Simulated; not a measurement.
# NaGa2Lu, r2SCAN: a self-consistent calculation at fixed positions

Program: an electronic-structure code (development build), plane waves with its own PAW datasets. The cell is a known structure type with other elements put in, at an estimated volume. It was generated, and needn't be a real material.

## Input

Lengths are in Å, energies in eV and positions fractional. Keys for the starting density, mixing and convergence are left out.

```yaml
crystal:
  lattice:
    - [3.632179, 0.0, 0.0]
    - [-1.816089, 3.145562, 0.0]
    - [0.0, -2.097038, 6.070046]
  atoms:
    - { symbol: Na, position: [0.0, 0.0, 0.0] }
    - { symbol: Ga, position: [0.234, 0.468, 0.702] }
    - { symbol: Ga, position: [0.766, 0.532, 0.298] }
    - { symbol: Lu, position: [0.5, 0.0, 0.5] }
kpoints:
  mp_grid: { grid: [6, 6, 3], shift: [0.0, 0.0, 0.0] }
magnetization:
  spin_polarized: false
scf:
  occupations: { method: fermi_dirac, width: 0.0332 }
  lower_state_search: "off"
hamiltonian:
  pseudopotentials: { kind: paw }
  xc: r2scan
basis:
  ecutwfc: 500
```

## Result

- Free energy: -23809.2294 eV per cell, -5952.3073 eV per atom (its zero depends on the PAW datasets)
- Energy extrapolated to zero smearing: -23809.2223 eV per cell
- Valence electrons: 60
- k-points at the start of the run: 34
- Spin: not polarised

Electrons near each atom are the smooth valence density's integral over a sphere (radii in Å: Na 1.40, Ga 1.40, Lu 1.40). The spheres may overlap, only waves up to 11 Å⁻¹ are summed, and the values aren't ionic charges.

| Atom | Electrons |
|---|---|
| Na 1 | 8.51 |
| Ga 2 | 12.50 |
| Ga 3 | 12.50 |
| Lu 4 | 23.73 |

Long-wave Fourier components of the smooth valence density, as its integral over the cell times exp(-iG·r), in electrons:

| h k l | d, Å | Re | Im |
|---|---|---|---|
| 0 0 1 | 6.070 | -21.3 | 0.00 |
| 0 1 -1 | 3.100 | -8.92 | 0.00 |
| 1 -1 0 | 3.100 | -8.92 | 0.00 |
| 1 0 0 | 3.100 | -8.92 | 0.00 |
| 0 0 2 | 3.035 | 8.99 | 0.00 |
| 1 -1 1 | 2.973 | 6.07 | 0.00 |
| 0 1 0 | 2.973 | 6.07 | 0.00 |
| 1 0 -1 | 2.973 | 6.07 | 0.00 |
| 0 1 -2 | 2.588 | 37.1 | 0.00 |
| 1 0 1 | 2.588 | 37.1 | 0.00 |
| 1 -1 -1 | 2.588 | 37.1 | 0.00 |
| 0 1 1 | 2.381 | -1.09 | 0.00 |
| 1 0 -2 | 2.381 | -1.09 | 0.00 |
| 1 -1 2 | 2.381 | -1.09 | 0.00 |

This state isn't known to be the ground state.
